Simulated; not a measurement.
# ReO6MgSr2, PBE: a self-consistent calculation at fixed positions

Program: an electronic-structure code (development build), plane waves with its own PAW datasets. The cell matches entry 1532707 of the Crystallography Open Database, at 1.048 times its volume per atom.

## Input

Lengths are in Å, energies in eV and positions fractional. Keys for the starting density, mixing and convergence are left out.

```yaml
crystal:
  lattice:
    - [0.0, 5.658198, 0.0]
    - [5.658198, 0.0, 0.0]
    - [2.829099, 2.829099, -4.023751]
  atoms:
    - { symbol: Re, position: [0.0, 0.0, 0.0] }
    - { symbol: O, position: [0.2466, 0.2466, 0.0] }
    - { symbol: O, position: [0.2466, 0.7534, 0.0] }
    - { symbol: O, position: [0.7534, 0.7534, 0.0] }
    - { symbol: O, position: [0.7534, 0.2466, 0.0] }
    - { symbol: Mg, position: [0.5, 0.5, 0.0] }
    - { symbol: O, position: [0.2471, 0.2471, 0.5058] }
    - { symbol: O, position: [0.7529, 0.7529, 0.4942] }
    - { symbol: Sr, position: [0.75, 0.25, 0.5] }
    - { symbol: Sr, position: [0.25, 0.75, 0.5] }
kpoints:
  mp_grid: { grid: [4, 4, 5], shift: [0.5, 0.5, 0.0] }
magnetization:
  spin_polarized: false
scf:
  occupations: { method: fermi_dirac, width: 0.0291 }
  lower_state_search: "off"
hamiltonian:
  pseudopotentials: { kind: paw }
  xc: pbe
basis:
  ecutwfc: 420
```

## Result

- Free energy: -23294.4749 eV per cell, -2329.4475 eV per atom (its zero depends on the PAW datasets)
- Energy extrapolated to zero smearing: -23294.4660 eV per cell
- Valence electrons: 81
- k-points at the start of the run: 26
- Spin: not polarised

Electrons near each atom are the smooth valence density's integral over a sphere (radii in Å: Re 1.40, O 0.95, Mg 1.40, Sr 1.40). The spheres may overlap, only waves up to 11 Å⁻¹ are summed, and the values aren't ionic charges.

| Atom | Electrons |
|---|---|
| Re 1 | 14.20 |
| O 2 | 5.70 |
| O 3 | 5.70 |
| O 4 | 5.70 |
| O 5 | 5.70 |
| Mg 6 | 9.94 |
| O 7 | 5.69 |
| O 8 | 5.69 |
| Sr 9 | 7.99 |
| Sr 10 | 7.99 |

Long-wave Fourier components of the smooth valence density, as the integral over the cell of the density times exp(-iG·r), in electrons:

| h k l | d, Å | Re | Im |
|---|---|---|---|
| 0 1 0 | 4.629 | 3.41 | 0.00 |
| 0 1 1 | 4.629 | 3.41 | 0.00 |
| 1 0 0 | 4.629 | 3.41 | 0.00 |
| 1 0 1 | 4.629 | 3.41 | 0.00 |
| 0 0 1 | 4.024 | 16.2 | 0.00 |
| 1 1 1 | 4.001 | 16.2 | 0.00 |
| 1 -1 0 | 4.001 | 16.2 | 0.00 |
| 1 1 0 | 2.837 | 14.4 | 0.00 |
| 1 1 2 | 2.837 | 14.4 | 0.00 |
| 1 -1 1 | 2.837 | 14.4 | 0.00 |
| 1 -1 -1 | 2.837 | 14.4 | 0.00 |
| 0 2 1 | 2.829 | 14.4 | 0.00 |
| 2 0 1 | 2.829 | 14.4 | 0.00 |
| 0 1 2 | 2.424 | -0.34 | 0.00 |

This state isn't known to be the ground state.
